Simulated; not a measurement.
# As2Si2, PBE: a self-consistent calculation at fixed positions

Program: an electronic-structure code (development build), plane waves with its own PAW datasets. The cell is a known structure type with other elements put in, then strained and with its atoms displaced. It was generated, and needn't be a real material.

## Input

Lengths are in Å, energies in eV and positions fractional. Keys for the starting density, mixing and convergence are left out.

```yaml
crystal:
  lattice:
    - [4.063205, 0.037584, -0.026559]
    - [-1.999054, 3.427476, -0.006587]
    - [-0.03699, -0.031949, 5.586867]
  atoms:
    - { symbol: As, position: [0.989618, 0.976902, 0.969864] }
    - { symbol: As, position: [0.987597, 0.948861, 0.467] }
    - { symbol: Si, position: [0.292424, 0.659941, 0.206425] }
    - { symbol: Si, position: [0.674138, 0.348514, 0.706435] }
kpoints:
  mp_grid: { grid: [5, 5, 3], shift: [0.0, 0.0, 0.0] }
magnetization:
  spin_polarized: false
scf:
  occupations: { method: fermi_dirac }
  lower_state_search: "off"
hamiltonian:
  pseudopotentials: { kind: paw }
  xc: pbe
basis:
  ecutwfc: 420
```

## Result

- Free energy: -10981.7320 eV per cell, -2745.4330 eV per atom (its zero depends on the PAW datasets)
- Energy extrapolated to zero smearing: -10981.7050 eV per cell
- Valence electrons: 38
- k-points at the start of the run: 38
- Spin: not polarised

Electrons near each atom are the smooth valence density's integral over a sphere (radii in Å: As 1.40, Si 1.40). The spheres may overlap, only waves up to 11 Å⁻¹ are summed, and the values aren't ionic charges.

| Atom | Electrons |
|---|---|
| As 1 | 14.07 |
| As 2 | 14.10 |
| Si 3 | 3.10 |
| Si 4 | 3.09 |

Long-wave Fourier components of the smooth valence density, as its integral over the cell times exp(-iG·r), in electrons:

| h k l | d, Å | Re | Im |
|---|---|---|---|
| 0 0 1 | 5.586 | 0.05 | -0.23 |
| 1 0 0 | 3.528 | 20.9 | 1.46 |
| 1 -1 0 | 3.471 | 19.8 | -3.74 |
| 0 1 0 | 3.446 | 19.5 | 5.07 |
| 1 0 -1 | 3.006 | 1.89 | -0.27 |
| 1 0 1 | 2.960 | -1.63 | -0.97 |
| 1 -1 -1 | 2.956 | -0.96 | 1.92 |
| 0 1 -1 | 2.948 | -1.48 | -1.10 |
| 1 -1 1 | 2.941 | 1.40 | 2.05 |
| 0 1 1 | 2.918 | 2.31 | -1.35 |
| 0 0 2 | 2.793 | 16.4 | 6.58 |
| 1 0 -2 | 2.208 | 15.0 | -5.08 |
| 1 -1 -2 | 2.182 | 13.3 | -8.27 |
| 0 1 -2 | 2.182 | 15.5 | -2.62 |

This state isn't known to be the ground state.
